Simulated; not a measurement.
# MnCd3, a composed functional: a self-consistent calculation at fixed positions

Program: an electronic-structure code (development build), plane waves with its own PAW datasets. The cell is a known structure type with other elements put in, at an estimated volume. It was generated, and needn't be a real material.

## Input

Lengths are in Å, energies in eV and positions fractional. Keys for the starting density, mixing and convergence are left out.

```yaml
crystal:
  lattice:
    - [4.425662, 0.0, 0.0]
    - [0.0, 4.425662, 0.0]
    - [0.0, 0.0, 4.425662]
  atoms:
    - { symbol: Mn, position: [0.0, 0.0, 0.0] }
    - { symbol: Cd, position: [0.0, 0.5, 0.5] }
    - { symbol: Cd, position: [0.5, 0.0, 0.5] }
    - { symbol: Cd, position: [0.5, 0.5, 0.0] }
kpoints:
  mp_grid: { grid: [4, 4, 4], shift: [0.0, 0.0, 0.0] }
magnetization:
  spin_polarized: false
scf:
  occupations: { method: fermi_dirac }
  lower_state_search: "off"
hamiltonian:
  pseudopotentials: { kind: paw }
  xc: { exchange: r2scan, correlation: pbe }
basis:
  ecutwfc: 500
```

## Result

- Free energy: -28703.8006 eV per cell, -7175.9502 eV per atom (its zero depends on the PAW datasets)
- Energy extrapolated to zero smearing: -28703.7315 eV per cell
- Valence electrons: 75
- k-points at the start of the run: 10
- Spin: not polarised

Electrons near each atom are the smooth valence density's integral over a sphere (radii in Å: Mn 1.40, Cd 1.40). The spheres may overlap, only waves up to 11 Å⁻¹ are summed, and the values aren't ionic charges.

| Atom | Electrons |
|---|---|
| Mn 1 | 13.92 |
| Cd 2 | 18.69 |
| Cd 3 | 18.69 |
| Cd 4 | 18.69 |

Long-wave Fourier components of the smooth valence density, as its integral over the cell times exp(-iG·r), in electrons:

| h k l | d, Å | Re | Im |
|---|---|---|---|
| 0 0 1 | 4.426 | -3.89 | 0.00 |
| 0 1 0 | 4.426 | -3.89 | 0.00 |
| 1 0 0 | 4.426 | -3.89 | 0.00 |
| 0 1 1 | 3.129 | -3.24 | 0.00 |
| 0 1 -1 | 3.129 | -3.24 | 0.00 |
| 1 0 1 | 3.129 | -3.24 | 0.00 |
| 1 0 -1 | 3.129 | -3.24 | 0.00 |
| 1 1 0 | 3.129 | -3.24 | 0.00 |
| 1 -1 0 | 3.129 | -3.24 | 0.00 |
| 1 1 1 | 2.555 | 45.0 | 0.00 |
| 1 1 -1 | 2.555 | 45.0 | 0.00 |
| 1 -1 1 | 2.555 | 45.0 | 0.00 |
| 1 -1 -1 | 2.555 | 45.0 | 0.00 |
| 0 0 2 | 2.213 | 39.4 | 0.00 |

This state isn't known to be the ground state.
